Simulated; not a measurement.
# LuHg2O4Br, PBE with spin-orbit coupling: a self-consistent calculation at fixed positions

Program: an electronic-structure code (development build), plane waves with its own PAW datasets. The cell is a known structure type with other elements put in, at an estimated volume. It was generated, and needn't be a real material.

## Input

Lengths are in Å, energies in eV and positions fractional. Keys for the starting density, mixing and convergence are left out.

```yaml
crystal:
  lattice:
    - [3.78636, 0.0, 0.0]
    - [0.0, 3.78636, 0.0]
    - [0.0, 0.0, 8.990733]
  atoms:
    - { symbol: Lu, position: [0.0, 0.0, 0.0] }
    - { symbol: Hg, position: [0.5, 0.5, 0.7293] }
    - { symbol: Hg, position: [0.5, 0.5, 0.2707] }
    - { symbol: O, position: [0.5, 0.0, 0.854] }
    - { symbol: O, position: [0.0, 0.5, 0.854] }
    - { symbol: O, position: [0.5, 0.0, 0.146] }
    - { symbol: O, position: [0.0, 0.5, 0.146] }
    - { symbol: Br, position: [0.0, 0.0, 0.5] }
kpoints:
  mp_grid: { grid: [5, 5, 2], shift: [0.5, 0.5, 0.5] }
magnetization:
  noncollinear: true
  spin_orbit: true
scf:
  occupations: { method: methfessel_paxton, width: 0.027 }
hamiltonian:
  pseudopotentials: { kind: paw_fr }
  xc: pbe
basis:
  ecutwfc: 420
```

## Result

- Free energy: -47508.4841 eV per cell, -5938.5605 eV per atom (its zero depends on the PAW datasets)
- Energy extrapolated to zero smearing: -47508.4838 eV per cell
- Valence electrons: 96
- k-points at the start of the run: 6
- Spin: spinor wavefunctions, with every site's spin moment under 0.01 μB

Electrons near each atom are the smooth valence density's integral over a sphere (radii in Å: Lu 1.40, Hg 1.40, O 0.95, Br 1.40). The spheres may overlap, only waves up to 11 Å⁻¹ are summed, and the values aren't ionic charges.

| Atom | Electrons |
|---|---|
| Lu 1 | 23.05 |
| Hg 2 | 18.54 |
| Hg 3 | 18.54 |
| O 4 | 5.60 |
| O 5 | 5.60 |
| O 6 | 5.60 |
| O 7 | 5.60 |
| Br 8 | 5.97 |

Long-wave Fourier components of the smooth valence density, as its integral over the cell times exp(-iG·r), in electrons:

| h k l | d, Å | Re | Im |
|---|---|---|---|
| 0 0 1 | 8.991 | 26.6 | 0.00 |
| 0 0 2 | 4.495 | -10.9 | 0.00 |
| 0 1 0 | 3.786 | -5.69 | 0.00 |
| 1 0 0 | 3.786 | -5.69 | 0.00 |
| 0 1 1 | 3.490 | 18.6 | 0.00 |
| 0 1 -1 | 3.490 | 18.6 | 0.00 |
| 1 0 1 | 3.490 | 18.6 | 0.00 |
| 1 0 -1 | 3.490 | 18.6 | 0.00 |
| 0 0 3 | 2.997 | 7.30 | 0.00 |
| 0 1 2 | 2.896 | 42.9 | 0.00 |
| 0 1 -2 | 2.896 | 42.9 | 0.00 |
| 1 0 2 | 2.896 | 42.9 | 0.00 |
| 1 0 -2 | 2.896 | 42.9 | 0.00 |
| 1 1 0 | 2.677 | 24.2 | 0.00 |

This state isn't known to be the ground state.
